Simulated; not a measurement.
# Ag2Si2Sr, a composed functional: a self-consistent calculation at fixed positions

Program: an electronic-structure code (development build), plane waves with its own PAW datasets. The cell is a known structure type with other elements put in, at an estimated volume. It was generated, and needn't be a real material.

## Input

Lengths are in Å, energies in eV and positions fractional. Keys for the starting density, mixing and convergence are left out.

```yaml
crystal:
  lattice:
    - [0.0, 4.426308, 0.0]
    - [4.426308, 0.0, 0.0]
    - [2.213154, 2.213154, -5.269415]
  atoms:
    - { symbol: Ag, position: [0.75, 0.25, 0.5] }
    - { symbol: Ag, position: [0.25, 0.75, 0.5] }
    - { symbol: Si, position: [0.379, 0.379, 0.242] }
    - { symbol: Si, position: [0.621, 0.621, 0.758] }
    - { symbol: Sr, position: [0.0, 0.0, 0.0] }
kpoints:
  mp_grid: { grid: [3, 3, 2], shift: [0, 0, 0] }
magnetization:
  spin_polarized: false
scf:
  occupations: { method: fermi_dirac }
hamiltonian:
  pseudopotentials: { kind: paw }
  xc:
    exchange: pbe
    correlation: pbe
    exx: [{ coeff: 0.31, omega: 0.554 }, { coeff: 0.122 }]
basis:
  ecutwfc: 420
```

## Result

The hybrid ran on the mesh above. Its free energy and density were then corrected to a 5×5×4 mesh, by adding the change that a PBE run showed between the two meshes.

- Free energy: -20009.7105 eV per cell, -4001.9421 eV per atom (its zero depends on the PAW datasets)
- Valence electrons: 56
- k-points at the start of the run: 8
- Spin: not polarised

Electrons near each atom are the smooth valence density's integral over a sphere (radii in Å: Ag 1.40, Si 1.40, Sr 1.40). The spheres may overlap, only waves up to 11 Å⁻¹ are summed, and the values aren't ionic charges.

| Atom | Electrons |
|---|---|
| Ag 1 | 18.24 |
| Ag 2 | 18.24 |
| Si 3 | 3.28 |
| Si 4 | 3.28 |
| Sr 5 | 8.03 |

Long-wave Fourier components of the smooth valence density, as its integral over the cell times exp(-iG·r), in electrons:

| h k l | d, Å | Re | Im |
|---|---|---|---|
| 0 0 1 | 5.269 | -25.2 | 0.00 |
| 0 1 0 | 4.081 | 3.29 | 0.00 |
| 0 1 1 | 4.081 | 3.28 | 0.00 |
| 1 0 0 | 4.081 | 3.29 | 0.00 |
| 1 0 1 | 4.081 | 3.28 | 0.00 |
| 1 1 1 | 3.130 | -18.9 | 0.00 |
| 1 -1 0 | 3.130 | -18.9 | 0.00 |
| 0 1 2 | 2.752 | 5.10 | 0.00 |
| 0 1 -1 | 2.752 | 5.11 | 0.00 |
| 1 0 2 | 2.752 | 5.10 | 0.00 |
| 1 0 -1 | 2.752 | 5.11 | 0.00 |
| 1 1 0 | 2.691 | 27.3 | 0.00 |
| 1 1 2 | 2.691 | 27.2 | 0.00 |
| 1 -1 1 | 2.691 | 27.2 | 0.00 |

This state isn't known to be the ground state.
